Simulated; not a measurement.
# F6KAgCs2, a composed functional: a self-consistent calculation at fixed positions

Program: an electronic-structure code (development build), plane waves with its own PAW datasets. The cell is strained, with displaced atoms. It was generated, and needn't be a real material.

## Input

Lengths are in Å, energies in eV and positions fractional. Keys for the starting density, mixing and convergence are left out.

```yaml
crystal:
  lattice:
    - [0.001513, 4.6942, 4.689562]
    - [4.689593, 0.00052, 4.690555]
    - [4.689338, 4.694938, 0.000775]
  atoms:
    - { symbol: F, position: [0.745807, 0.227399, 0.232009] }
    - { symbol: F, position: [0.227597, 0.800084, 0.215592] }
    - { symbol: F, position: [0.222585, 0.776996, 0.772403] }
    - { symbol: F, position: [0.767872, 0.254186, 0.752389] }
    - { symbol: F, position: [0.211592, 0.229452, 0.781495] }
    - { symbol: F, position: [0.750764, 0.774115, 0.237437] }
    - { symbol: K, position: [0.520921, 0.497971, 0.486468] }
    - { symbol: Ag, position: [0.994229, 0.981531, 0.021151] }
    - { symbol: Cs, position: [0.260051, 0.244113, 0.242272] }
    - { symbol: Cs, position: [0.759174, 0.770794, 0.714659] }
kpoints:
  mp_grid: { grid: [4, 4, 4], shift: [0.0, 0.0, 0.0] }
magnetization:
  spin_polarized: false
scf:
  occupations: { method: fermi_dirac }
  lower_state_search: "off"
hamiltonian:
  pseudopotentials: { kind: paw }
  xc: { exchange: rpbe, correlation: lda }
basis:
  ecutwfc: 420
```

## Result

- Free energy: -25625.5238 eV per cell, -2562.5524 eV per atom (its zero depends on the PAW datasets)
- Energy extrapolated to zero smearing: -25625.3910 eV per cell
- Valence electrons: 88
- k-points at the start of the run: 36
- Spin: not polarised

Electrons near each atom are the smooth valence density's integral over a sphere (radii in Å: F 0.96, K 1.40, Ag 1.40, Cs 1.40). The spheres may overlap, only waves up to 11 Å⁻¹ are summed, and the values aren't ionic charges.

| Atom | Electrons |
|---|---|
| F 1 | 6.67 |
| F 2 | 6.69 |
| F 3 | 6.66 |
| F 4 | 6.66 |
| F 5 | 6.65 |
| F 6 | 6.69 |
| K 7 | 7.93 |
| Ag 8 | 17.94 |
| Cs 9 | 6.72 |
| Cs 10 | 6.72 |

Long-wave Fourier components of the smooth valence density, as the integral over the cell of the density times exp(-iG·r), in electrons:

| h k l | d, Å | Re | Im |
|---|---|---|---|
| 1 1 1 | 5.418 | 14.8 | 0.79 |
| 0 1 0 | 5.417 | 15.7 | 1.30 |
| 0 0 1 | 5.417 | 12.9 | -2.82 |
| 1 0 0 | 5.415 | 13.3 | 1.87 |
| 1 0 1 | 4.694 | 24.6 | -2.20 |
| 1 1 0 | 4.690 | 24.4 | 0.47 |
| 0 1 1 | 4.689 | 24.7 | -2.05 |
| 1 1 2 | 3.318 | 15.1 | -1.32 |
| 0 1 -1 | 3.318 | 15.0 | 4.05 |
| 2 1 1 | 3.318 | 14.8 | 0.18 |
| 1 -1 0 | 3.317 | 15.2 | -3.78 |
| 1 2 1 | 3.316 | 15.2 | -2.10 |
| 1 0 -1 | 3.315 | 14.8 | -4.63 |
| 2 1 2 | 2.830 | 6.95 | -0.24 |

This state isn't known to be the ground state.
